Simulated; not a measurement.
# ScSe, PBE: a self-consistent calculation at fixed positions

Program: an electronic-structure code (development build), plane waves with its own PAW datasets. The cell is a known structure type with other elements put in, then strained and with its atoms displaced. It was generated, and needn't be a real material.

## Input

Lengths are in Å, energies in eV and positions fractional. Keys for the starting density, mixing and convergence are left out.

```yaml
crystal:
  lattice:
    - [0.080917, 3.037659, 3.026153]
    - [3.098012, 0.113856, 2.993214]
    - [3.09975, 3.006458, 0.112118]
  atoms:
    - { symbol: Sc, position: [0.961117, 0.069064, 0.00861] }
    - { symbol: Se, position: [0.563458, 0.42397, 0.4819] }
kpoints:
  mp_grid: { grid: [5, 5, 5], shift: [0.0, 0.5, 0.0] }
magnetization:
  spin_polarized: false
scf:
  occupations: { method: fermi_dirac }
  lower_state_search: "off"
hamiltonian:
  pseudopotentials: { kind: paw }
  xc: pbe
basis:
  ecutwfc: 420
```

## Result

- Free energy: -7607.2753 eV per cell, -3803.6376 eV per atom (its zero depends on the PAW datasets)
- Energy extrapolated to zero smearing: -7607.2325 eV per cell
- Valence electrons: 27
- k-points at the start of the run: 63
- Spin: not polarised

Electrons near each atom are the smooth valence density's integral over a sphere (radii in Å: Sc 1.40, Se 1.40). The spheres may overlap, only waves up to 11 Å⁻¹ are summed, and the values aren't ionic charges.

| Atom | Electrons |
|---|---|
| Sc 1 | 9.40 |
| Se 2 | 15.08 |

Long-wave Fourier components of the smooth valence density, as the integral over the cell of the density times exp(-iG·r), in electrons:

| h k l | d, Å | Re | Im |
|---|---|---|---|
| 1 1 1 | 3.573 | -4.93 | -4.10 |
| 1 0 0 | 3.449 | -4.15 | 6.36 |
| 0 0 1 | 3.396 | -4.81 | -1.73 |
| 0 1 0 | 3.394 | -4.16 | -8.40 |
| 0 1 1 | 3.057 | 14.8 | 3.11 |
| 1 0 1 | 2.962 | 16.5 | -1.84 |
| 1 1 0 | 2.950 | 16.8 | -0.34 |
| 1 1 2 | 2.156 | 12.3 | 1.19 |
| 1 2 1 | 2.150 | 10.0 | 2.32 |
| 2 1 1 | 2.143 | 12.7 | -1.69 |
| 1 -1 0 | 2.099 | 8.62 | -3.47 |
| 1 0 -1 | 2.096 | 11.2 | -2.69 |
| 0 1 -1 | 2.041 | 11.4 | 1.24 |
| 1 2 2 | 1.868 | -2.26 | -7.52 |

This state isn't known to be the ground state.
